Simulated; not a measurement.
# F6Ti2, PBE +U: a self-consistent calculation at fixed positions

Program: an electronic-structure code (development build), plane waves with its own PAW datasets. The cell matches entry 1540115 of the Crystallography Open Database, at 1.032 times its volume per atom.

## Input

Lengths are in Å, energies in eV and positions fractional. Keys for the starting density, mixing and convergence are left out.

```yaml
crystal:
  lattice:
    - [2.74530342, 1.58499869, 4.59490979]
    - [-2.74530342, 1.58499869, 4.59490979]
    - [0.0, -3.17000748, 4.59490979]
  atoms:
    - { symbol: F, position: [0.8103, 0.6897, 0.25] }
    - { symbol: F, position: [0.25, 0.8103, 0.6897] }
    - { symbol: F, position: [0.6897, 0.25, 0.8103] }
    - { symbol: F, position: [0.1897, 0.3103, 0.75] }
    - { symbol: F, position: [0.75, 0.1897, 0.3103] }
    - { symbol: F, position: [0.3103, 0.75, 0.1897] }
    - { symbol: Ti, position: [0.0, 0.0, 0.0] }
    - { symbol: Ti, position: [0.5, 0.5, 0.5] }
kpoints:
  mp_grid: { grid: [4, 4, 4], shift: [0.5, 0.5, 0.5] }
magnetization:
  spin_polarized: true
scf:
  occupations: { method: fermi_dirac }
hamiltonian:
  pseudopotentials: { kind: paw }
  xc: pbe
  hubbard:
    projectors: all-electron-ortho-atomic
    sites: [{ species: Ti, l: d, u_eff: 4.45 }]
basis:
  ecutwfc: 420
```

## Result

- Free energy: -9854.7877 eV per cell, -1231.8485 eV per atom (its zero depends on the PAW datasets)
- Energy extrapolated to zero smearing: -9854.7877 eV per cell
- Valence electrons: 66
- k-points at the start of the run: 32 (the crystal's symmetry wasn't imposed)
- Spin: collinear
- Total spin moment of the cell: about 2.0 μB

Electrons near each atom are the smooth valence density's integral over a sphere (radii in Å: F 0.96, Ti 1.40). The spheres may overlap, only waves up to 11 Å⁻¹ are summed, and the values aren't ionic charges. The spin moments are the program's own, from other spheres that don't overlap.

| Atom | Electrons | Spin moment, μB |
|---|---|---|
| F 1 | 6.77 | 0.00 |
| F 2 | 6.77 | 0.00 |
| F 3 | 6.77 | 0.00 |
| F 4 | 6.77 | 0.00 |
| F 5 | 6.77 | 0.00 |
| F 6 | 6.77 | 0.00 |
| Ti 7 | 11.32 | 0.73 |
| Ti 8 | 11.32 | 0.73 |

Long-wave Fourier components of the smooth valence density, as its integral over the cell times exp(-iG·r), in electrons:

| h k l | d, Å | Re | Im |
|---|---|---|---|
| 0 0 1 | 4.495 | 0.04 | 0.00 |
| 0 1 0 | 4.495 | -0.04 | 0.00 |
| 0 1 1 | 3.914 | 27.2 | 0.00 |
| 1 0 1 | 3.914 | 27.2 | 0.00 |
| 1 1 0 | 3.914 | 27.2 | 0.00 |
| 1 1 2 | 2.790 | 4.48 | 0.00 |
| 1 2 1 | 2.790 | 4.48 | 0.00 |
| 2 1 1 | 2.790 | 4.42 | 0.00 |
| 0 1 -1 | 2.745 | 1.45 | 0.00 |
| 1 0 -1 | 2.745 | 1.35 | 0.00 |
| 1 -1 0 | 2.745 | 1.35 | 0.00 |
| 2 1 2 | 2.385 | 0.19 | 0.00 |
| 2 2 1 | 2.385 | -0.19 | 0.00 |
| 0 1 2 | 2.357 | 13.5 | 0.00 |

This state isn't known to be the ground state.
